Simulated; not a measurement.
# Nd2F6LiH, LDA: a self-consistent calculation at fixed positions

Program: an electronic-structure code (development build), plane waves with its own PAW datasets. The cell is a known structure type with other elements put in, at an estimated volume. It was generated, and needn't be a real material.

## Input

Lengths are in Å, energies in eV and positions fractional. Keys for the starting density, mixing and convergence are left out.

```yaml
crystal:
  lattice:
    - [0.0, 4.21082225, 4.21082225]
    - [4.21082225, 0.0, 4.21082225]
    - [4.21082225, 4.21082225, 0.0]
  atoms:
    - { symbol: Nd, position: [0.25, 0.25, 0.25], spin: 3.0 }
    - { symbol: Nd, position: [0.75, 0.75, 0.75], spin: 3.0 }
    - { symbol: F, position: [0.765, 0.235, 0.235] }
    - { symbol: F, position: [0.235, 0.765, 0.235] }
    - { symbol: F, position: [0.235, 0.765, 0.765] }
    - { symbol: F, position: [0.765, 0.235, 0.765] }
    - { symbol: F, position: [0.235, 0.235, 0.765] }
    - { symbol: F, position: [0.765, 0.765, 0.235] }
    - { symbol: Li, position: [0.5, 0.5, 0.5] }
    - { symbol: H, position: [0.0, 0.0, 0.0] }
kpoints:
  mp_grid: { grid: [4, 4, 4], shift: [0.0, 0.0, 0.0] }
magnetization:
  spin_polarized: true
scf:
  occupations: { method: fermi_dirac }
  lower_state_search: "off"
hamiltonian:
  pseudopotentials: { kind: paw }
  xc: lda
basis:
  ecutwfc: 420
```

## Result

- Free energy: -19275.4838 eV per cell, -1927.5484 eV per atom (its zero depends on the PAW datasets)
- Energy extrapolated to zero smearing: -19275.0917 eV per cell
- Valence electrons: 74
- k-points at the start of the run: 8
- Spin: collinear
- Total spin moment of the cell: about 8.0 μB

Electrons near each atom are the smooth valence density's integral over a sphere (radii in Å: Nd 1.40, F 0.96, Li 1.40, H 0.66). The spheres may overlap, only waves up to 11 Å⁻¹ are summed, and the values aren't ionic charges. The spin moments are the program's own, from other spheres that don't overlap.

| Atom | Electrons | Spin moment, μB |
|---|---|---|
| Nd 1 | 11.37 | 3.67 |
| Nd 2 | 11.37 | 3.67 |
| F 3 | 6.61 | 0.00 |
| F 4 | 6.61 | 0.00 |
| F 5 | 6.61 | 0.00 |
| F 6 | 6.61 | 0.00 |
| F 7 | 6.61 | 0.00 |
| F 8 | 6.61 | 0.00 |
| Li 9 | 2.75 | 0.01 |
| H 10 | 0.33 | 0.23 |

Long-wave Fourier components of the smooth valence density, as its integral over the cell times exp(-iG·r), in electrons:

| h k l | d, Å | Re | Im |
|---|---|---|---|
| 0 0 1 | 4.862 | 2.09 | 0.00 |
| 0 1 0 | 4.862 | 2.09 | 0.00 |
| 1 0 0 | 4.862 | 2.09 | 0.00 |
| 1 1 1 | 4.862 | 2.09 | 0.00 |
| 0 1 1 | 4.211 | -2.52 | 0.00 |
| 1 0 1 | 4.211 | -2.52 | 0.00 |
| 1 1 0 | 4.211 | -2.52 | 0.00 |
| 0 1 -1 | 2.978 | 5.04 | 0.00 |
| 1 0 -1 | 2.978 | 5.04 | 0.00 |
| 1 1 2 | 2.978 | 5.04 | 0.00 |
| 1 2 1 | 2.978 | 5.04 | 0.00 |
| 1 -1 0 | 2.978 | 5.04 | 0.00 |
| 2 1 1 | 2.978 | 5.04 | 0.00 |
| 0 1 2 | 2.539 | -2.22 | 0.00 |

This state isn't known to be the ground state. An open f shell has many self-consistent states, and a run often ends in a higher one.
